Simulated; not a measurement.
# Pb2Lu2O2H2, PBE: a self-consistent calculation at fixed positions

Program: an electronic-structure code (development build), plane waves with its own PAW datasets. The cell is a known structure type with other elements put in, then strained and with its atoms displaced. It was generated, and needn't be a real material.

## Input

Lengths are in Å, energies in eV and positions fractional. Keys for the starting density, mixing and convergence are left out.

```yaml
crystal:
  lattice:
    - [1.89263, 3.132872, 0.089767]
    - [-1.891062, 3.131966, -0.004712]
    - [0.26511, 0.137794, 10.270111]
  atoms:
    - { symbol: Pb, position: [0.325032, 0.340806, 0.001408] }
    - { symbol: Pb, position: [0.683214, 0.656202, 0.502366] }
    - { symbol: Lu, position: [0.323899, 0.348421, 0.341499] }
    - { symbol: Lu, position: [0.669723, 0.667265, 0.837028] }
    - { symbol: O, position: [0.980525, 0.015556, 0.102221] }
    - { symbol: O, position: [0.018542, 0.993875, 0.592221] }
    - { symbol: H, position: [0.994757, 0.017989, 0.999814] }
    - { symbol: H, position: [0.024211, 0.970632, 0.499119] }
kpoints:
  mp_grid: { grid: [6, 6, 2], shift: [0.0, 0.5, 0.5] }
magnetization:
  spin_polarized: false
scf:
  occupations: { method: fermi_dirac }
  lower_state_search: "off"
hamiltonian:
  pseudopotentials: { kind: paw }
  xc: pbe
basis:
  ecutwfc: 420
```

## Result

- Free energy: -54434.3608 eV per cell, -6804.2951 eV per atom (its zero depends on the PAW datasets)
- Energy extrapolated to zero smearing: -54434.2851 eV per cell
- Valence electrons: 92
- k-points at the start of the run: 36
- Spin: not polarised

Electrons near each atom are the smooth valence density's integral over a sphere (radii in Å: Pb 1.40, Lu 1.40, O 0.95, H 0.66). The spheres may overlap, only waves up to 11 Å⁻¹ are summed, and the values aren't ionic charges.

| Atom | Electrons |
|---|---|
| Pb 1 | 12.42 |
| Pb 2 | 12.49 |
| Lu 3 | 23.15 |
| Lu 4 | 23.12 |
| O 5 | 5.74 |
| O 6 | 5.84 |
| H 7 | 0.96 |
| H 8 | 1.18 |

Long-wave Fourier components of the smooth valence density, as its integral over the cell times exp(-iG·r), in electrons:

| h k l | d, Å | Re | Im |
|---|---|---|---|
| 0 0 1 | 10.258 | -0.77 | 0.13 |
| 0 0 2 | 5.129 | 8.74 | 28.2 |
| 0 0 3 | 3.419 | -1.03 | -1.17 |
| 0 1 0 | 3.237 | -17.6 | 0.65 |
| 1 0 0 | 3.236 | -13.2 | -0.17 |
| 1 0 1 | 3.138 | -26.5 | 2.60 |
| 1 1 0 | 3.132 | -15.1 | 0.36 |
| 0 1 -1 | 3.114 | 26.4 | 1.24 |
| 0 1 1 | 3.061 | -24.2 | 2.97 |
| 1 0 -1 | 3.036 | 24.7 | 4.54 |
| 1 1 1 | 3.018 | 25.5 | -3.93 |
| 1 1 -1 | 2.973 | -25.6 | -1.73 |
| 1 0 2 | 2.810 | 5.34 | -22.1 |
| 0 1 -2 | 2.775 | 4.54 | 22.4 |

This state isn't known to be the ground state.
